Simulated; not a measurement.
# Cu4Bi4Ba4, r2SCAN: a self-consistent calculation at fixed positions

Program: an electronic-structure code (development build), plane waves with its own PAW datasets. The cell is strained, with displaced atoms. It was generated, and needn't be a real material.

## Input

Lengths are in Å, energies in eV and positions fractional. Keys for the starting density, mixing and convergence are left out.

```yaml
crystal:
  lattice:
    - [7.109148, 4.046181, -0.031077]
    - [-2.342174, 3.998478, 0.029176]
    - [-0.060163, 0.032543, 9.331156]
  atoms:
    - { symbol: Cu, position: [0.168977, 0.482811, 0.749327] }
    - { symbol: Cu, position: [0.649972, 0.975103, 0.74803] }
    - { symbol: Cu, position: [0.332352, 0.010424, 0.260738] }
    - { symbol: Cu, position: [0.825906, 0.481349, 0.255789] }
    - { symbol: Bi, position: [0.182865, 0.506908, 0.250973] }
    - { symbol: Bi, position: [0.672117, 0.023661, 0.2539] }
    - { symbol: Bi, position: [0.338262, 0.021458, 0.75578] }
    - { symbol: Bi, position: [0.830294, 0.505035, 0.755728] }
    - { symbol: Ba, position: [0.997377, 0.990494, 0.011872] }
    - { symbol: Ba, position: [0.490818, 0.513024, 0.994628] }
    - { symbol: Ba, position: [0.000505, 0.998857, 0.516293] }
    - { symbol: Ba, position: [0.501703, 0.484078, 0.514021] }
kpoints:
  mp_grid: { grid: [3, 4, 2], shift: [0.0, 0.0, 0.0] }
magnetization:
  spin_polarized: false
scf:
  occupations: { method: fermi_dirac }
  lower_state_search: "off"
hamiltonian:
  pseudopotentials: { kind: paw }
  xc: r2scan
basis:
  ecutwfc: 500
```

## Result

- Free energy: -100034.3736 eV per cell, -8336.1978 eV per atom (its zero depends on the PAW datasets)
- Energy extrapolated to zero smearing: -100034.3470 eV per cell
- Valence electrons: 176
- k-points at the start of the run: 14
- Spin: not polarised

Electrons near each atom are the smooth valence density's integral over a sphere (radii in Å: Cu 1.40, Bi 1.40, Ba 1.40). The spheres may overlap, only waves up to 11 Å⁻¹ are summed, and the values aren't ionic charges.

| Atom | Electrons |
|---|---|
| Cu 1 | 18.44 |
| Cu 2 | 18.49 |
| Cu 3 | 18.46 |
| Cu 4 | 18.46 |
| Bi 5 | 13.07 |
| Bi 6 | 13.06 |
| Bi 7 | 13.14 |
| Bi 8 | 13.07 |
| Ba 9 | 7.37 |
| Ba 10 | 7.39 |
| Ba 11 | 7.36 |
| Ba 12 | 7.37 |

Long-wave Fourier components of the smooth valence density, as the integral over the cell of the density times exp(-iG·r), in electrons:

| h k l | d, Å | Re | Im |
|---|---|---|---|
| 0 0 1 | 9.330 | -1.59 | 1.31 |
| 1 0 0 | 8.179 | -3.90 | -1.15 |
| 1 0 -1 | 6.174 | -0.33 | 1.44 |
| 1 0 1 | 6.128 | 1.31 | -1.84 |
| 0 0 2 | 4.665 | -88.6 | 2.47 |
| 0 1 0 | 4.633 | -0.23 | -4.32 |
| 0 1 1 | 4.171 | -4.62 | 0.73 |
| 0 1 -1 | 4.129 | 2.89 | 2.02 |
| 2 0 0 | 4.090 | -33.3 | 0.31 |
| 1 0 -2 | 4.066 | 2.40 | 2.42 |
| 1 -1 0 | 4.053 | -29.0 | 0.10 |
| 1 0 2 | 4.039 | 3.90 | -1.35 |
| 1 1 0 | 4.010 | -33.9 | -0.80 |
| 2 0 -1 | 3.756 | -21.9 | -6.61 |

This state isn't known to be the ground state.
